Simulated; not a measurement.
# Cd2Sb2Ca, PBE0: a self-consistent calculation at fixed positions

Program: an electronic-structure code (development build), plane waves with its own PAW datasets. The cell is strained, with displaced atoms. It was generated, and needn't be a real material.

## Input

Lengths are in Å, energies in eV and positions fractional. Keys for the starting density, mixing and convergence are left out.

```yaml
crystal:
  lattice:
    - [2.277608, 4.069925, -0.011902]
    - [-2.291342, 4.077854, -0.043103]
    - [0.050986, -0.051894, 7.680086]
  atoms:
    - { symbol: Cd, position: [0.331001, 0.337483, 0.627924] }
    - { symbol: Cd, position: [0.657171, 0.673553, 0.367806] }
    - { symbol: Sb, position: [0.323933, 0.343269, 0.236531] }
    - { symbol: Sb, position: [0.65866, 0.666853, 0.764144] }
    - { symbol: Ca, position: [0.003908, 0.99821, 0.986813] }
kpoints:
  mp_grid: { grid: [3, 3, 1], shift: [0, 0, 0] }
magnetization:
  spin_polarized: false
scf:
  occupations: { method: fermi_dirac, width: 0.0299 }
hamiltonian:
  pseudopotentials: { kind: paw }
  xc: pbe0
basis:
  ecutwfc: 420
```

## Result

The hybrid ran on the mesh above. Its free energy and density were then corrected to a 5×5×3 mesh, by adding the change that a PBE run showed between the two meshes.

- Free energy: -31311.4931 eV per cell, -6262.2986 eV per atom (its zero depends on the PAW datasets)
- Valence electrons: 80
- k-points at the start of the run: 5
- Spin: not polarised

Electrons near each atom are the smooth valence density's integral over a sphere (radii in Å: Cd 1.40, Sb 1.40, Ca 1.40). The spheres may overlap, only waves up to 11 Å⁻¹ are summed, and the values aren't ionic charges.

| Atom | Electrons |
|---|---|
| Cd 1 | 18.69 |
| Cd 2 | 18.70 |
| Sb 3 | 13.23 |
| Sb 4 | 13.25 |
| Ca 5 | 8.35 |

Long-wave Fourier components of the smooth valence density, as its integral over the cell times exp(-iG·r), in electrons:

| h k l | d, Å | Re | Im |
|---|---|---|---|
| 0 0 1 | 7.679 | -14.3 | 0.37 |
| 1 1 0 | 4.074 | -19.2 | -0.39 |
| 0 1 0 | 3.990 | -20.2 | 0.99 |
| 1 0 0 | 3.979 | -20.3 | -1.36 |
| 0 0 2 | 3.840 | -16.4 | 1.15 |
| 1 1 -1 | 3.619 | 16.5 | -1.41 |
| 1 1 1 | 3.579 | 14.2 | 0.64 |
| 0 1 -1 | 3.568 | 13.7 | -0.50 |
| 1 0 1 | 3.541 | 16.9 | 0.86 |
| 1 0 -1 | 3.526 | 14.8 | 0.08 |
| 0 1 1 | 3.515 | 16.9 | 0.59 |
| 1 1 -2 | 2.813 | -11.1 | -0.27 |
| 0 1 -2 | 2.792 | 39.3 | -2.54 |
| 1 1 2 | 2.775 | 38.4 | 1.67 |

This state isn't known to be the ground state.
